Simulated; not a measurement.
# BiKO6Li6, a composed functional: a self-consistent calculation at fixed positions

Program: an electronic-structure code (development build), plane waves with its own PAW datasets. The cell is disordered. It was generated, and needn't be a real material.

## Input

Lengths are in Å, energies in eV and positions fractional. Keys for the starting density, mixing and convergence are left out.

```yaml
crystal:
  lattice:
    - [4.717378, -0.364831, 0.154513]
    - [0.944489, 5.311272, -0.898091]
    - [-0.248743, 0.714986, 6.595497]
  atoms:
    - { symbol: Bi, position: [0.370899, 0.86376, 0.660461] }
    - { symbol: K, position: [0.70162, 0.357823, 0.58549] }
    - { symbol: O, position: [0.399655, 0.047782, 0.394857] }
    - { symbol: O, position: [0.161258, 0.573289, 0.496995] }
    - { symbol: O, position: [0.992501, 0.638558, 0.283451] }
    - { symbol: O, position: [0.212781, 0.260708, 0.541879] }
    - { symbol: O, position: [0.99254, 0.771826, 0.041939] }
    - { symbol: O, position: [0.450537, 0.776369, 0.199276] }
    - { symbol: Li, position: [0.262249, 0.343325, 0.246272] }
    - { symbol: Li, position: [0.48601, 0.06853, 0.995724] }
    - { symbol: Li, position: [0.624458, 0.645822, 0.935928] }
    - { symbol: Li, position: [0.87875, 0.847042, 0.628984] }
    - { symbol: Li, position: [0.795675, 0.964781, 0.28194] }
    - { symbol: Li, position: [0.762798, 0.366555, 0.163475] }
kpoints:
  mp_grid: { grid: [4, 4, 3], shift: [0.5, 0.0, 0.5] }
magnetization:
  spin_polarized: false
scf:
  occupations: { method: fermi_dirac, width: 0.0233 }
  lower_state_search: "off"
hamiltonian:
  pseudopotentials: { kind: paw }
  xc: { exchange: r2scan, correlation: pbesol }
basis:
  ecutwfc: 500
```

## Result

- Free energy: -18608.2840 eV per cell, -1329.1631 eV per atom (its zero depends on the PAW datasets)
- Energy extrapolated to zero smearing: -18608.2786 eV per cell
- Valence electrons: 78
- k-points at the start of the run: 24
- Spin: not polarised

Electrons near each atom are the smooth valence density's integral over a sphere (radii in Å: Bi 1.40, K 1.40, O 0.95, Li 1.40). The spheres may overlap, only waves up to 11 Å⁻¹ are summed, and the values aren't ionic charges.

| Atom | Electrons |
|---|---|
| Bi 1 | 13.16 |
| K 2 | 8.04 |
| O 3 | 5.64 |
| O 4 | 5.63 |
| O 5 | 5.55 |
| O 6 | 5.61 |
| O 7 | 5.45 |
| O 8 | 5.51 |
| Li 9 | 3.34 |
| Li 10 | 2.88 |
| Li 11 | 3.22 |
| Li 12 | 3.29 |
| Li 13 | 3.45 |
| Li 14 | 2.81 |

Long-wave Fourier components of the smooth valence density, as the integral over the cell of the density times exp(-iG·r), in electrons:

| h k l | d, Å | Re | Im |
|---|---|---|---|
| 0 0 1 | 6.625 | -18.7 | -4.13 |
| 0 1 0 | 5.434 | 2.91 | 13.9 |
| 1 0 0 | 4.714 | -6.08 | -10.4 |
| 0 1 -1 | 4.340 | -0.63 | 4.50 |
| 0 1 1 | 4.075 | 3.40 | 12.1 |
| 1 0 -1 | 3.854 | 1.03 | 16.1 |
| 1 0 1 | 3.828 | 3.65 | 5.15 |
| 1 1 0 | 3.733 | -8.39 | -2.99 |
| 1 -1 0 | 3.410 | -15.1 | -7.98 |
| 1 1 -1 | 3.324 | -5.30 | -4.46 |
| 0 0 2 | 3.312 | 3.14 | -15.2 |
| 1 1 1 | 3.185 | 12.5 | 9.39 |
| 1 -1 1 | 3.076 | 7.43 | -1.19 |
| 1 -1 -1 | 2.990 | 6.54 | -0.78 |

This state isn't known to be the ground state.
